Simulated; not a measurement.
# CK2, r2SCANh: a self-consistent calculation at fixed positions

Program: an electronic-structure code (development build), plane waves with its own PAW datasets. The cell is a known structure type with other elements put in, then strained and with its atoms displaced. It was generated, and needn't be a real material.

## Input

Lengths are in Å, energies in eV and positions fractional. Keys for the starting density, mixing and convergence are left out.

```yaml
crystal:
  lattice:
    - [0.021102, 3.324918, 3.286367]
    - [3.338639, -0.032131, 3.3396]
    - [3.351622, 3.391134, -0.045114]
  atoms:
    - { symbol: C, position: [0.032306, 0.969773, 0.980049] }
    - { symbol: K, position: [0.254253, 0.267979, 0.230844] }
    - { symbol: K, position: [0.785578, 0.710956, 0.713547] }
kpoints:
  mp_grid: { grid: [3, 3, 3], shift: [0, 0, 0] }
magnetization:
  spin_polarized: false
scf:
  occupations: { method: fermi_dirac }
hamiltonian:
  pseudopotentials: { kind: paw }
  xc: r2scanh
basis:
  ecutwfc: 500
```

## Result

The hybrid ran on the mesh above. Its free energy and density were then corrected to a 5×5×5 mesh, by adding the change that an r2SCAN run showed between the two meshes.

- Free energy: -3331.1628 eV per cell, -1110.3876 eV per atom (its zero depends on the PAW datasets)
- Valence electrons: 22
- k-points at the start of the run: 14
- Spin: not polarised

Electrons near each atom are the smooth valence density's integral over a sphere (radii in Å: C 1.06, K 1.40). The spheres may overlap, only waves up to 11 Å⁻¹ are summed, and the values aren't ionic charges.

| Atom | Electrons |
|---|---|
| C 1 | 3.25 |
| K 2 | 7.92 |
| K 3 | 7.92 |

Long-wave Fourier components of the smooth valence density, as its integral over the cell times exp(-iG·r), in electrons:

| h k l | d, Å | Re | Im |
|---|---|---|---|
| 0 0 1 | 3.913 | 2.43 | 0.27 |
| 0 1 0 | 3.893 | 0.89 | 0.45 |
| 1 1 1 | 3.844 | 4.66 | 0.53 |
| 1 0 0 | 3.812 | 4.17 | -0.77 |
| 1 0 1 | 3.373 | -8.45 | -0.75 |
| 1 1 0 | 3.334 | -8.33 | 0.61 |
| 0 1 1 | 3.334 | -7.90 | -1.75 |
| 0 1 -1 | 2.407 | 9.40 | -0.74 |
| 1 1 2 | 2.384 | 8.84 | 2.55 |
| 1 2 1 | 2.361 | 8.67 | 1.79 |
| 1 -1 0 | 2.359 | 8.69 | -2.01 |
| 1 0 -1 | 2.355 | 8.70 | -2.73 |
| 2 1 1 | 2.337 | 9.09 | -0.21 |
| 1 0 2 | 2.051 | 1.14 | 0.06 |

This state isn't known to be the ground state.
